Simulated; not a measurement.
# Mg2Dy4Si4, r2SCAN: a self-consistent calculation at fixed positions

Program: an electronic-structure code (development build), plane waves with its own PAW datasets. The cell is strained, with displaced atoms. It was generated, and needn't be a real material.

## Input

Lengths are in Å, energies in eV and positions fractional. Keys for the starting density, mixing and convergence are left out.

```yaml
crystal:
  lattice:
    - [7.057874, -0.005816, -0.000436]
    - [-0.005816, 7.080942, -0.002697]
    - [-0.000256, -0.001584, 4.156924]
  atoms:
    - { symbol: Mg, position: [0.003186, 0.003633, 0.000487] }
    - { symbol: Mg, position: [0.500332, 0.504414, 0.985942] }
    - { symbol: Dy, position: [0.182928, 0.679306, 0.499759] }
    - { symbol: Dy, position: [0.321361, 0.181008, 0.500641] }
    - { symbol: Dy, position: [0.824705, 0.327515, 0.510297] }
    - { symbol: Dy, position: [0.679136, 0.820385, 0.49526] }
    - { symbol: Si, position: [0.379406, 0.884251, 0.0131] }
    - { symbol: Si, position: [0.118562, 0.389736, 0.992695] }
    - { symbol: Si, position: [0.618414, 0.121555, 0.99445] }
    - { symbol: Si, position: [0.8753, 0.621877, 0.005236] }
kpoints:
  mp_grid: { grid: [3, 3, 4], shift: [0.5, 0.0, 0.5] }
magnetization:
  spin_polarized: false
scf:
  occupations: { method: fermi_dirac }
  lower_state_search: standard
hamiltonian:
  pseudopotentials: { kind: paw }
  xc: r2scan
basis:
  ecutwfc: 500
```

## Result

- Free energy: -48869.5942 eV per cell, -4886.9594 eV per atom (its zero depends on the PAW datasets)
- Energy extrapolated to zero smearing: -48869.0180 eV per cell
- Valence electrons: 116
- k-points at the start of the run: 18
- Spin: not polarised

Electrons near each atom are the smooth valence density's integral over a sphere (radii in Å: Mg 1.40, Dy 1.40, Si 1.40). The spheres may overlap, only waves up to 11 Å⁻¹ are summed, and the values aren't ionic charges.

| Atom | Electrons |
|---|---|
| Mg 1 | 9.01 |
| Mg 2 | 9.04 |
| Dy 3 | 17.91 |
| Dy 4 | 17.90 |
| Dy 5 | 17.90 |
| Dy 6 | 17.91 |
| Si 7 | 3.52 |
| Si 8 | 3.52 |
| Si 9 | 3.49 |
| Si 10 | 3.52 |

Long-wave Fourier components of the smooth valence density, as its integral over the cell times exp(-iG·r), in electrons:

| h k l | d, Å | Re | Im |
|---|---|---|---|
| 0 1 0 | 7.081 | -0.97 | 0.42 |
| 1 0 0 | 7.058 | -0.12 | -0.45 |
| 1 -1 0 | 5.003 | -0.59 | 0.23 |
| 1 1 0 | 4.995 | -1.27 | -1.25 |
| 0 0 1 | 4.157 | -36.5 | 1.19 |
| 0 1 -1 | 3.586 | -0.81 | 1.21 |
| 0 1 1 | 3.584 | 2.17 | -1.53 |
| 1 0 -1 | 3.582 | 0.51 | 0.26 |
| 1 0 1 | 3.582 | -0.40 | 0.14 |
| 0 2 0 | 3.541 | -18.8 | 0.07 |
| 2 0 0 | 3.529 | -19.5 | 0.57 |
| 1 -1 1 | 3.198 | 21.6 | -0.34 |
| 1 -1 -1 | 3.197 | 21.1 | 0.39 |
| 1 1 -1 | 3.196 | 21.4 | -1.36 |

This state isn't known to be the ground state.
